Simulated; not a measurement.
# PtBr2, PBE0: a self-consistent calculation at fixed positions

Program: an electronic-structure code (development build), plane waves with its own PAW datasets. The cell is a known structure type with other elements put in, then strained and with its atoms displaced. It was generated, and needn't be a real material.

## Input

Lengths are in Å, energies in eV and positions fractional. Keys for the starting density, mixing and convergence are left out.

```yaml
crystal:
  lattice:
    - [1.908601, 3.315634, -0.009931]
    - [-1.919039, 3.321661, -0.007992]
    - [-0.003225, -0.017208, 6.387089]
  atoms:
    - { symbol: Pt, position: [0.02291, 0.036778, 0.967721] }
    - { symbol: Br, position: [0.344464, 0.313862, 0.254878] }
    - { symbol: Br, position: [0.670791, 0.679114, 0.761919] }
kpoints:
  mp_grid: { grid: [3, 3, 2], shift: [0, 0, 0] }
magnetization:
  spin_polarized: false
scf:
  occupations: { method: fermi_dirac }
hamiltonian:
  pseudopotentials: { kind: paw }
  xc: pbe0
basis:
  ecutwfc: 420
```

## Result

The hybrid ran on the mesh above. Its free energy and density were then corrected to a 5×5×3 mesh, by adding the change that a PBE run showed between the two meshes.

- Free energy: -18091.3196 eV per cell, -6030.4399 eV per atom (its zero depends on the PAW datasets)
- Valence electrons: 32
- k-points at the start of the run: 10
- Spin: not polarised

Electrons near each atom are the smooth valence density's integral over a sphere (radii in Å: Pt 1.40, Br 1.40). The spheres may overlap, only waves up to 11 Å⁻¹ are summed, and the values aren't ionic charges.

| Atom | Electrons |
|---|---|
| Pt 1 | 16.76 |
| Br 2 | 5.96 |
| Br 3 | 6.11 |

Long-wave Fourier components of the smooth valence density, as its integral over the cell times exp(-iG·r), in electrons:

| h k l | d, Å | Re | Im |
|---|---|---|---|
| 0 0 1 | 6.387 | 15.8 | 3.09 |
| 0 1 0 | 3.320 | 8.77 | -2.76 |
| 1 1 0 | 3.319 | 7.22 | -4.22 |
| 1 0 0 | 3.311 | 8.22 | -1.55 |
| 0 0 2 | 3.193 | 4.33 | 5.23 |
| 1 1 -1 | 2.951 | 4.40 | -6.01 |
| 0 1 -1 | 2.948 | 14.4 | -4.15 |
| 1 0 -1 | 2.944 | 14.6 | -3.66 |
| 0 1 1 | 2.944 | 5.66 | -0.13 |
| 1 1 1 | 2.938 | 14.8 | -2.11 |
| 1 0 1 | 2.935 | 5.97 | 1.10 |
| 1 1 -2 | 2.307 | 7.07 | -5.57 |
| 0 1 -2 | 2.304 | 7.61 | -4.64 |
| 1 0 -2 | 2.303 | 8.40 | -4.17 |

This state isn't known to be the ground state.
